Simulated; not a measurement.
# Yb8Ge2, r2SCAN: a self-consistent calculation at fixed positions

Program: an electronic-structure code (development build), plane waves with its own PAW datasets. The cell is a known structure type with other elements put in, at an estimated volume. It was generated, and needn't be a real material.

## Input

Lengths are in Å, energies in eV and positions fractional. Keys for the starting density, mixing and convergence are left out.

```yaml
crystal:
  lattice:
    - [-4.32600186, 4.32600186, 3.97624824]
    - [4.32600186, -4.32600186, 3.97624824]
    - [4.32600186, 4.32600186, -3.97624824]
  atoms:
    - { symbol: Yb, position: [0.2351, 0.9308, 0.3043] }
    - { symbol: Yb, position: [0.6808, 0.8765, 0.1957] }
    - { symbol: Yb, position: [0.6265, 0.9308, 0.6957] }
    - { symbol: Yb, position: [0.6808, 0.4851, 0.8043] }
    - { symbol: Yb, position: [0.5149, 0.3192, 0.1957] }
    - { symbol: Yb, position: [0.0692, 0.7649, 0.6957] }
    - { symbol: Yb, position: [0.1235, 0.3192, 0.8043] }
    - { symbol: Yb, position: [0.0692, 0.3735, 0.3043] }
    - { symbol: Ge, position: [0.0, 0.0, 0.0] }
    - { symbol: Ge, position: [0.75, 0.25, 0.5] }
kpoints:
  mp_grid: { grid: [3, 3, 3], shift: [0.0, 0.0, 0.0] }
magnetization:
  spin_polarized: false
scf:
  occupations: { method: fermi_dirac }
  lower_state_search: standard
hamiltonian:
  pseudopotentials: { kind: paw }
  xc: r2scan
basis:
  ecutwfc: 500
```

## Result

- Free energy: -119054.8658 eV per cell, -11905.4866 eV per atom (its zero depends on the PAW datasets)
- Energy extrapolated to zero smearing: -119054.4705 eV per cell
- Valence electrons: 220
- k-points at the start of the run: 6
- Spin: not polarised

Electrons near each atom are the smooth valence density's integral over a sphere (radii in Å: Yb 1.40, Ge 1.40). The spheres may overlap, only waves up to 11 Å⁻¹ are summed, and the values aren't ionic charges.

| Atom | Electrons |
|---|---|
| Yb 1 | 22.07 |
| Yb 2 | 22.07 |
| Yb 3 | 22.07 |
| Yb 4 | 22.07 |
| Yb 5 | 22.07 |
| Yb 6 | 22.07 |
| Yb 7 | 22.07 |
| Yb 8 | 22.07 |
| Ge 9 | 13.41 |
| Ge 10 | 13.41 |

Long-wave Fourier components of the smooth valence density, as its integral over the cell times exp(-iG·r), in electrons:

| h k l | d, Å | Re | Im |
|---|---|---|---|
| 0 1 0 | 5.855 | 14.4 | -14.4 |
| 0 1 -1 | 5.855 | 14.4 | 14.4 |
| 1 0 0 | 5.855 | 14.4 | 14.4 |
| 1 0 -1 | 5.855 | 14.4 | -14.4 |
| 1 -1 1 | 4.326 | 40.6 | 0.00 |
| 1 -1 -1 | 4.326 | 40.6 | 0.00 |
| 0 1 1 | 3.479 | -18.5 | -18.5 |
| 0 1 -2 | 3.479 | -18.5 | 18.5 |
| 1 0 1 | 3.479 | -18.5 | 18.5 |
| 1 0 -2 | 3.479 | -18.5 | -18.5 |
| 1 -2 0 | 3.479 | -18.5 | 18.5 |
| 1 -2 1 | 3.479 | -18.5 | -18.5 |
| 2 -1 0 | 3.479 | -18.5 | 18.5 |
| 2 -1 -1 | 3.479 | -18.5 | -18.5 |

This state isn't known to be the ground state.
